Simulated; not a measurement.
# Pb8, PBE: a self-consistent calculation at fixed positions

Program: an electronic-structure code (development build), plane waves with its own PAW datasets. The cell is a known structure type with other elements put in, then strained and with its atoms displaced. It was generated, and needn't be a real material.

## Input

Lengths are in Å, energies in eV and positions fractional. Keys for the starting density, mixing and convergence are left out.

```yaml
crystal:
  lattice:
    - [5.95081, 0.032655, -0.025259]
    - [0.032655, 6.131166, 0.043885]
    - [-0.025259, 0.043885, 6.066963]
  atoms:
    - { symbol: Pb, position: [0.842231, 0.819691, 0.836683] }
    - { symbol: Pb, position: [0.657774, 0.139831, 0.348998] }
    - { symbol: Pb, position: [0.355157, 0.662176, 0.162119] }
    - { symbol: Pb, position: [0.163068, 0.358178, 0.645326] }
    - { symbol: Pb, position: [0.125021, 0.145676, 0.157092] }
    - { symbol: Pb, position: [0.335028, 0.874986, 0.619926] }
    - { symbol: Pb, position: [0.63663, 0.35922, 0.830473] }
    - { symbol: Pb, position: [0.835603, 0.645743, 0.358705] }
kpoints:
  mp_grid: { grid: [3, 3, 3], shift: [0.5, 0.5, 0.5] }
magnetization:
  spin_polarized: false
scf:
  occupations: { method: gaussian, width: 0.0127 }
  lower_state_search: "off"
hamiltonian:
  pseudopotentials: { kind: paw }
  xc: pbe
basis:
  ecutwfc: 420
```

## Result

- Free energy: -95249.2336 eV per cell, -11906.1542 eV per atom (its zero depends on the PAW datasets)
- Energy extrapolated to zero smearing: -95249.2336 eV per cell
- Valence electrons: 112
- k-points at the start of the run: 14
- Spin: not polarised

Electrons near each atom are the smooth valence density's integral over a sphere (radii in Å: Pb 1.40). The spheres may overlap, only waves up to 11 Å⁻¹ are summed, and the values aren't ionic charges.

| Atom | Electrons |
|---|---|
| Pb 1 | 12.05 |
| Pb 2 | 12.08 |
| Pb 3 | 12.05 |
| Pb 4 | 12.07 |
| Pb 5 | 12.04 |
| Pb 6 | 12.08 |
| Pb 7 | 12.06 |
| Pb 8 | 12.08 |

Long-wave Fourier components of the smooth valence density, as its integral over the cell times exp(-iG·r), in electrons:

| h k l | d, Å | Re | Im |
|---|---|---|---|
| 0 1 0 | 6.130 | -0.19 | 1.67 |
| 0 0 1 | 6.066 | -5.56 | -0.80 |
| 1 0 0 | 5.950 | -0.44 | 0.91 |
| 0 1 1 | 4.343 | -0.59 | -3.03 |
| 1 1 0 | 4.293 | -1.01 | -2.19 |
| 0 1 -1 | 4.281 | -2.30 | 3.24 |
| 1 0 -1 | 4.266 | 1.12 | 1.76 |
| 1 -1 0 | 4.247 | 2.01 | -1.85 |
| 1 0 1 | 4.230 | 0.55 | 0.56 |
| 1 1 1 | 3.511 | 9.70 | -3.52 |
| 1 -1 -1 | 3.506 | 8.30 | -1.35 |
| 1 1 -1 | 3.498 | 17.1 | 3.36 |
| 1 -1 1 | 3.453 | 19.9 | 3.70 |
| 0 2 0 | 3.065 | -16.8 | -0.63 |

This state isn't known to be the ground state.
